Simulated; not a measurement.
# Mn2As2, PBEsol +U: a self-consistent calculation at fixed positions

Program: an electronic-structure code (development build), plane waves with its own PAW datasets. The cell is a known structure type with other elements put in, at an estimated volume. It was generated, and needn't be a real material.

## Input

Lengths are in Å, energies in eV and positions fractional. Keys for the starting density, mixing and convergence are left out.

```yaml
crystal:
  lattice:
    - [2.59334697, 2.59334697, 0.0]
    - [-2.59334697, 2.59334697, 0.0]
    - [0.0, 0.0, 5.18669394]
  atoms:
    - { symbol: Mn, position: [0.0, 0.0, 0.0], spin: 4.0 }
    - { symbol: Mn, position: [0.5, 0.5, 0.5], spin: 4.0 }
    - { symbol: As, position: [0.0, 0.0, 0.5] }
    - { symbol: As, position: [0.5, 0.5, 0.0] }
kpoints:
  mp_grid: { grid: [5, 5, 4], shift: [0.5, 0.5, 0.0] }
magnetization:
  spin_polarized: true
scf:
  occupations: { method: gaussian, width: 0.0278 }
hamiltonian:
  pseudopotentials: { kind: paw }
  xc: pbesol
  hubbard:
    projectors: all-electron-ortho-atomic
    sites: [{ species: Mn, l: d, u_eff: 3.89 }]
basis:
  ecutwfc: 420
```

## Result

- Free energy: -17360.5545 eV per cell, -4340.1386 eV per atom (its zero depends on the PAW datasets)
- Energy extrapolated to zero smearing: -17360.5540 eV per cell
- Valence electrons: 60
- k-points at the start of the run: 18
- Spin: collinear
- Total spin moment of the cell: about 8.2 μB

Electrons near each atom are the smooth valence density's integral over a sphere (radii in Å: Mn 1.40, As 1.40). The spheres may overlap, only waves up to 11 Å⁻¹ are summed, and the values aren't ionic charges. The spin moments are the program's own, from other spheres that don't overlap.

| Atom | Electrons | Spin moment, μB |
|---|---|---|
| Mn 1 | 14.20 | 4.12 |
| Mn 2 | 14.20 | 4.12 |
| As 3 | 14.24 | -0.22 |
| As 4 | 14.24 | -0.22 |

Long-wave Fourier components of the smooth valence density, as its integral over the cell times exp(-iG·r), in electrons:

| h k l | d, Å | Re | Im |
|---|---|---|---|
| 0 1 1 | 2.994 | 0.45 | 0.00 |
| 0 1 -1 | 2.994 | 0.45 | 0.00 |
| 1 0 1 | 2.994 | 0.45 | 0.00 |
| 1 0 -1 | 2.994 | 0.45 | 0.00 |
| 0 0 2 | 2.593 | 36.8 | 0.00 |
| 1 1 0 | 2.593 | 36.8 | 0.00 |
| 1 -1 0 | 2.593 | 36.8 | 0.00 |
| 0 2 0 | 1.834 | 26.7 | 0.00 |
| 1 1 2 | 1.834 | 26.7 | 0.00 |
| 1 1 -2 | 1.834 | 26.7 | 0.00 |
| 1 -1 2 | 1.834 | 26.7 | 0.00 |
| 1 -1 -2 | 1.834 | 26.7 | 0.00 |
| 2 0 0 | 1.834 | 26.7 | 0.00 |
| 0 1 3 | 1.564 | 0.52 | 0.00 |

This state isn't known to be the ground state.
